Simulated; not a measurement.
# Ag2P2Eu2, PBE +U: a self-consistent calculation at fixed positions

Program: an electronic-structure code (development build), plane waves with its own PAW datasets. The cell matches entry 7209335 of the Crystallography Open Database, at 0.969 times its volume per atom.

## Input

Lengths are in Å, energies in eV and positions fractional. Keys for the starting density, mixing and convergence are left out.

```yaml
crystal:
  lattice:
    - [4.34897429, 0.0, 0.0]
    - [-2.17448714, 3.76632058, 0.0]
    - [0.0, 0.0, 7.97262476]
  atoms:
    - { symbol: Ag, position: [0.3333, 0.6667, 0.75] }
    - { symbol: Ag, position: [0.6666, 0.3333, 0.25] }
    - { symbol: P, position: [0.3333, 0.6667, 0.25] }
    - { symbol: P, position: [0.6666, 0.3333, 0.75] }
    - { symbol: Eu, position: [0.0, 0.0, 0.0], spin: 7.0 }
    - { symbol: Eu, position: [0.0, 0.0, 0.5], spin: 7.0 }
kpoints:
  mp_grid: { grid: [5, 5, 3], shift: [0.0, 0.0, 0.5] }
magnetization:
  spin_polarized: true
scf:
  occupations: { method: fermi_dirac }
  lower_state_search: "off"
hamiltonian:
  pseudopotentials: { kind: paw }
  xc: pbe
  hubbard: { projectors: atomic, sites: [{ species: Eu, l: f, u_eff: 3.9 }] }
basis:
  ecutwfc: 420
```

## Result

- Free energy: -34229.6598 eV per cell, -5704.9433 eV per atom (its zero depends on the PAW datasets)
- Energy extrapolated to zero smearing: -34229.6477 eV per cell
- Valence electrons: 82
- k-points at the start of the run: 18
- Spin: collinear
- Total spin moment of the cell: about 14.0 μB

Electrons near each atom are the smooth valence density's integral over a sphere (radii in Å: Ag 1.40, P 1.39, Eu 1.40). The spheres may overlap, only waves up to 11 Å⁻¹ are summed, and the values aren't ionic charges. The spin moments are the program's own, from other spheres that don't overlap.

| Atom | Electrons | Spin moment, μB |
|---|---|---|
| Ag 1 | 18.26 | -0.01 |
| Ag 2 | 18.26 | -0.01 |
| P 3 | 4.59 | -0.06 |
| P 4 | 4.59 | -0.06 |
| Eu 5 | 14.87 | 6.90 |
| Eu 6 | 14.87 | 6.90 |

Long-wave Fourier components of the smooth valence density, as its integral over the cell times exp(-iG·r), in electrons:

| h k l | d, Å | Re | Im |
|---|---|---|---|
| 0 0 2 | 3.986 | -11.5 | 0.00 |
| 1 0 0 | 3.766 | 5.96 | -0.01 |
| 1 -1 0 | 3.766 | 5.96 | -0.01 |
| 0 1 0 | 3.766 | 5.97 | 0.00 |
| 1 0 1 | 3.405 | 19.7 | 0.01 |
| 1 0 -1 | 3.405 | -19.7 | -0.01 |
| 1 -1 1 | 3.405 | -19.7 | -0.01 |
| 1 -1 -1 | 3.405 | 19.7 | 0.01 |
| 0 1 1 | 3.405 | -19.7 | 0.00 |
| 0 1 -1 | 3.405 | 19.7 | 0.00 |
| 1 0 2 | 2.738 | 31.1 | 0.00 |
| 1 0 -2 | 2.738 | 31.1 | 0.00 |
| 1 -1 2 | 2.738 | 31.1 | 0.00 |
| 1 -1 -2 | 2.738 | 31.1 | 0.00 |

This state isn't known to be the ground state.
